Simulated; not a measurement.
# Ba3Si6, a composed functional: a self-consistent calculation at fixed positions

Program: an electronic-structure code (development build), plane waves with its own PAW datasets. The cell is a known structure type with other elements put in, at an estimated volume, with no exact symmetry. It was generated, and needn't be a real material.

## Input

Lengths are in Å, energies in eV and positions fractional. Keys for the starting density, mixing and convergence are left out.

```yaml
crystal:
  lattice:
    - [2.57853508, 4.53730693, -0.01504789]
    - [-2.66302252, 4.58608636, 0.05052804]
    - [-0.09418209, 0.02942023, 7.70745181]
  atoms:
    - { symbol: Ba, position: [0.50165, 0.999536, 0.83374] }
    - { symbol: Ba, position: [0.020501, 0.498069, 0.162252] }
    - { symbol: Ba, position: [0.512719, 0.482328, 0.495379] }
    - { symbol: Si, position: [0.156259, 0.681238, 0.833142] }
    - { symbol: Si, position: [0.309375, 0.849528, 0.148096] }
    - { symbol: Si, position: [0.15093, 0.180332, 0.501743] }
    - { symbol: Si, position: [0.838197, 0.336333, 0.813672] }
    - { symbol: Si, position: [0.675839, 0.154195, 0.172557] }
    - { symbol: Si, position: [0.858974, 0.823741, 0.489732] }
kpoints:
  mp_grid: { grid: [4, 4, 3], shift: [0.5, 0.0, 0.0] }
magnetization:
  spin_polarized: false
scf:
  occupations: { method: fermi_dirac, width: 0.0646 }
  lower_state_search: "off"
hamiltonian:
  pseudopotentials: { kind: paw }
  xc: { exchange: r2scan, correlation: pbe }
basis:
  ecutwfc: 500
```

## Result

- Free energy: -21717.5889 eV per cell, -2413.0654 eV per atom (its zero depends on the PAW datasets)
- Energy extrapolated to zero smearing: -21717.5408 eV per cell
- Valence electrons: 54
- k-points at the start of the run: 24
- Spin: not polarised

Electrons near each atom are the smooth valence density's integral over a sphere (radii in Å: Ba 1.40, Si 1.40). The spheres may overlap, only waves up to 11 Å⁻¹ are summed, and the values aren't ionic charges.

| Atom | Electrons |
|---|---|
| Ba 1 | 7.68 |
| Ba 2 | 7.68 |
| Ba 3 | 7.69 |
| Si 4 | 3.18 |
| Si 5 | 3.18 |
| Si 6 | 3.19 |
| Si 7 | 3.18 |
| Si 8 | 3.18 |
| Si 9 | 3.17 |

Long-wave Fourier components of the smooth valence density, as its integral over the cell times exp(-iG·r), in electrons:

| h k l | d, Å | Re | Im |
|---|---|---|---|
| 0 0 1 | 7.705 | 0.06 | 0.03 |
| 0 1 0 | 4.580 | -3.47 | -0.68 |
| 1 1 0 | 4.561 | -3.41 | 1.04 |
| 1 0 0 | 4.508 | -2.56 | -0.37 |
| 0 1 1 | 3.982 | 3.70 | 6.58 |
| 1 1 1 | 3.938 | -5.81 | -0.12 |
| 1 0 -1 | 3.921 | 3.54 | 4.44 |
| 1 1 -1 | 3.912 | -7.77 | 0.26 |
| 0 1 -1 | 3.894 | 3.84 | -4.43 |
| 1 0 1 | 3.861 | 2.41 | -6.55 |
| 0 0 2 | 3.853 | 0.17 | 0.01 |
| 0 1 2 | 2.986 | -2.70 | 3.89 |
| 1 0 -2 | 2.954 | -1.55 | 4.22 |
| 1 1 2 | 2.954 | 4.40 | -0.07 |

This state isn't known to be the ground state.
